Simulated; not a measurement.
# Au4In6Rb, r2SCAN: a self-consistent calculation at fixed positions

Program: an electronic-structure code (development build), plane waves with its own PAW datasets. The cell matches entry 4339090 of the Crystallography Open Database, at 1.027 times its volume per atom.

## Input

Lengths are in Å, energies in eV and positions fractional. Keys for the starting density, mixing and convergence are left out.

```yaml
crystal:
  lattice:
    - [8.150299, 0.0, 0.0]
    - [-4.07515, 7.05837, 0.0]
    - [0.0, 0.0, 4.525399]
  atoms:
    - { symbol: Au, position: [0.3333, 0.6667, 0.0] }
    - { symbol: Au, position: [0.79309, 0.20691, 0.5] }
    - { symbol: Au, position: [0.41382, 0.20691, 0.5] }
    - { symbol: Au, position: [0.79309, 0.58618, 0.5] }
    - { symbol: In, position: [0.1965, 0.8035, 0.5] }
    - { symbol: In, position: [0.607, 0.8035, 0.5] }
    - { symbol: In, position: [0.1965, 0.393, 0.5] }
    - { symbol: In, position: [0.53468, 0.46532, 0.0] }
    - { symbol: In, position: [0.93064, 0.46532, 0.0] }
    - { symbol: In, position: [0.53468, 0.06936, 0.0] }
    - { symbol: Rb, position: [0.0, 0.0, 0.0] }
kpoints:
  mp_grid: { grid: [3, 3, 4], shift: [0.0, 0.0, 0.5] }
magnetization:
  spin_polarized: false
scf:
  occupations: { method: fermi_dirac }
  lower_state_search: "off"
hamiltonian:
  pseudopotentials: { kind: paw }
  xc: r2scan
basis:
  ecutwfc: 500
```

## Result

- Free energy: -89606.5778 eV per cell, -8146.0525 eV per atom (its zero depends on the PAW datasets)
- Energy extrapolated to zero smearing: -89606.5146 eV per cell
- Valence electrons: 163
- k-points at the start of the run: 8
- Spin: not polarised

Electrons near each atom are the smooth valence density's integral over a sphere (radii in Å: Au 1.40, In 1.40, Rb 1.40). The spheres may overlap, only waves up to 11 Å⁻¹ are summed, and the values aren't ionic charges.

| Atom | Electrons |
|---|---|
| Au 1 | 17.94 |
| Au 2 | 17.88 |
| Au 3 | 17.88 |
| Au 4 | 17.88 |
| In 5 | 11.42 |
| In 6 | 11.42 |
| In 7 | 11.42 |
| In 8 | 11.44 |
| In 9 | 11.44 |
| In 10 | 11.44 |
| Rb 11 | 7.50 |

Long-wave Fourier components of the smooth valence density, as its integral over the cell times exp(-iG·r), in electrons:

| h k l | d, Å | Re | Im |
|---|---|---|---|
| 0 1 0 | 7.058 | -20.1 | -4.72 |
| 1 0 0 | 7.058 | -20.1 | 4.72 |
| 1 -1 0 | 7.058 | -20.1 | -4.72 |
| 0 0 1 | 4.525 | -24.4 | 0.00 |
| 1 1 0 | 4.075 | 1.55 | 0.00 |
| 1 -2 0 | 4.075 | 1.55 | 0.01 |
| 2 -1 0 | 4.075 | 1.55 | 0.01 |
| 0 1 1 | 3.810 | -5.55 | 12.7 |
| 0 1 -1 | 3.810 | -5.55 | 12.7 |
| 1 0 1 | 3.810 | -5.55 | -12.7 |
| 1 0 -1 | 3.810 | -5.55 | -12.7 |
| 1 -1 1 | 3.810 | -5.56 | 12.7 |
| 1 -1 -1 | 3.810 | -5.56 | 12.7 |
| 0 2 0 | 3.529 | -8.75 | -17.4 |

This state isn't known to be the ground state.
